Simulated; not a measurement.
# RbF3Co, r2SCANh: a self-consistent calculation at fixed positions

Program: an electronic-structure code (development build), plane waves with its own PAW datasets. The cell is a known structure type with other elements put in, then strained and with its atoms displaced. It was generated, and needn't be a real material.

## Input

Lengths are in Å, energies in eV and positions fractional. Keys for the starting density, mixing and convergence are left out.

```yaml
crystal:
  lattice:
    - [4.232303, 0.017082, -0.024103]
    - [0.017082, 4.130331, 0.013375]
    - [-0.024103, 0.013375, 4.209894]
  atoms:
    - { symbol: Rb, position: [0.036707, 0.016749, 0.007569] }
    - { symbol: F, position: [0.960998, 0.478582, 0.506346] }
    - { symbol: F, position: [0.515859, 0.016496, 0.487469] }
    - { symbol: F, position: [0.547464, 0.492164, 0.01225] }
    - { symbol: Co, position: [0.541666, 0.484774, 0.5129], spin: 3.0 }
kpoints:
  mp_grid: { grid: [4, 4, 4], shift: [0, 0, 0] }
magnetization:
  spin_polarized: true
scf:
  occupations: { method: fermi_dirac }
hamiltonian:
  pseudopotentials: { kind: paw }
  xc: r2scanh
basis:
  ecutwfc: 500
```

## Result

- Free energy: -10841.4264 eV per cell, -2168.2853 eV per atom (its zero depends on the PAW datasets)
- Energy extrapolated to zero smearing: -10841.4264 eV per cell
- Valence electrons: 47
- k-points at the start of the run: 36
- Spin: collinear
- Total spin moment of the cell: about 3.0 μB

Electrons near each atom are the smooth valence density's integral over a sphere (radii in Å: Rb 1.40, F 0.96, Co 1.39). The spheres may overlap, only waves up to 11 Å⁻¹ are summed, and the values aren't ionic charges. The spin moments are the program's own, from other spheres that don't overlap.

| Atom | Electrons | Spin moment, μB |
|---|---|---|
| Rb 1 | 7.48 | 0.00 |
| F 2 | 6.80 | 0.07 |
| F 3 | 6.76 | 0.06 |
| F 4 | 6.75 | 0.05 |
| Co 5 | 16.65 | 2.48 |

Long-wave Fourier components of the smooth valence density, as its integral over the cell times exp(-iG·r), in electrons:

| h k l | d, Å | Re | Im |
|---|---|---|---|
| 1 0 0 | 4.232 | -14.1 | 6.35 |
| 0 0 1 | 4.210 | -14.5 | 0.13 |
| 0 1 0 | 4.130 | -14.4 | -3.75 |
| 1 0 -1 | 3.002 | 11.0 | -4.33 |
| 1 1 0 | 2.968 | 10.9 | -5.71 |
| 1 0 1 | 2.968 | 10.6 | -4.52 |
| 0 1 1 | 2.958 | 10.9 | 0.38 |
| 1 -1 0 | 2.944 | 9.75 | -7.34 |
| 0 1 -1 | 2.939 | 10.7 | 3.19 |
| 1 1 -1 | 2.430 | 5.62 | -0.09 |
| 1 -1 -1 | 2.427 | 6.53 | 1.88 |
| 1 1 1 | 2.422 | 5.88 | 1.09 |
| 1 -1 1 | 2.398 | 6.80 | 2.97 |
| 2 0 0 | 2.116 | 22.2 | -7.21 |

This state isn't known to be the ground state. A hybrid can settle in a wrong state on a partly filled d or f shell, so these values are doubtful.
